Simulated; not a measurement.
# Sn2S6Li4, PBE: a self-consistent calculation at fixed positions

Program: an electronic-structure code (development build), plane waves with its own PAW datasets. The cell is a known structure type with other elements put in, then strained and with its atoms displaced. It was generated, and needn't be a real material.

## Input

Lengths are in Å, energies in eV and positions fractional. Keys for the starting density, mixing and convergence are left out.

```yaml
crystal:
  lattice:
    - [-0.123644, 6.894517, 0.203374]
    - [5.789433, -3.555924, 0.058178]
    - [-0.160728, -0.1797, -5.785832]
  atoms:
    - { symbol: Sn, position: [0.178477, 0.004238, 0.501475] }
    - { symbol: Sn, position: [0.807097, 0.004995, 0.976696] }
    - { symbol: S, position: [0.12656, 0.999987, 0.124636] }
    - { symbol: S, position: [0.882375, 0.015897, 0.612777] }
    - { symbol: Li, position: [0.502135, 0.33598, 0.988209] }
    - { symbol: Li, position: [0.502243, 0.653731, 0.495621] }
    - { symbol: Li, position: [0.201637, 0.667312, 0.978575] }
    - { symbol: Li, position: [0.83592, 0.358467, 0.473581] }
    - { symbol: S, position: [0.493839, 0.305645, 0.594732] }
    - { symbol: S, position: [0.526071, 0.693503, 0.075602] }
    - { symbol: S, position: [0.149394, 0.690858, 0.569161] }
    - { symbol: S, position: [0.818748, 0.279366, 0.104537] }
kpoints:
  mp_grid: { grid: [3, 3, 3], shift: [0.0, 0.5, 0.0] }
magnetization:
  spin_polarized: false
scf:
  occupations: { method: fermi_dirac }
  lower_state_search: "off"
hamiltonian:
  pseudopotentials: { kind: paw }
  xc: pbe
basis:
  ecutwfc: 420
```

## Result

- Free energy: -18282.8509 eV per cell, -1523.5709 eV per atom (its zero depends on the PAW datasets)
- Energy extrapolated to zero smearing: -18282.8509 eV per cell
- Valence electrons: 76
- k-points at the start of the run: 14
- Spin: not polarised

Electrons near each atom are the smooth valence density's integral over a sphere (radii in Å: Sn 1.40, S 1.32, Li 1.40). The spheres may overlap, only waves up to 11 Å⁻¹ are summed, and the values aren't ionic charges.

| Atom | Electrons |
|---|---|
| Sn 1 | 13.36 |
| Sn 2 | 13.43 |
| S 3 | 5.68 |
| S 4 | 5.75 |
| Li 5 | 2.94 |
| Li 6 | 2.75 |
| Li 7 | 2.90 |
| Li 8 | 3.28 |
| S 9 | 5.74 |
| S 10 | 5.73 |
| S 11 | 5.72 |
| S 12 | 5.91 |

Long-wave Fourier components of the smooth valence density, as its integral over the cell times exp(-iG·r), in electrons:

| h k l | d, Å | Re | Im |
|---|---|---|---|
| 1 -1 0 | 6.001 | 8.38 | 0.50 |
| 1 0 0 | 5.796 | 8.39 | 1.17 |
| 0 0 1 | 5.771 | -0.59 | 1.11 |
| 0 1 0 | 5.718 | 21.3 | -1.29 |
| 1 0 -1 | 4.267 | -2.26 | 17.5 |
| 1 -1 -1 | 4.211 | -0.26 | 18.3 |
| 0 1 -1 | 4.183 | 0.94 | -0.89 |
| 1 -1 1 | 4.111 | -0.97 | 20.2 |
| 0 1 1 | 3.950 | 0.52 | 1.07 |
| 1 0 1 | 3.933 | -2.93 | 16.3 |
| 2 -1 0 | 3.440 | -23.8 | -1.30 |
| 1 -2 0 | 3.392 | 20.1 | 0.71 |
| 1 1 0 | 3.280 | 21.3 | 0.17 |
| 2 -1 -1 | 3.039 | 9.05 | 7.56 |

This state isn't known to be the ground state.
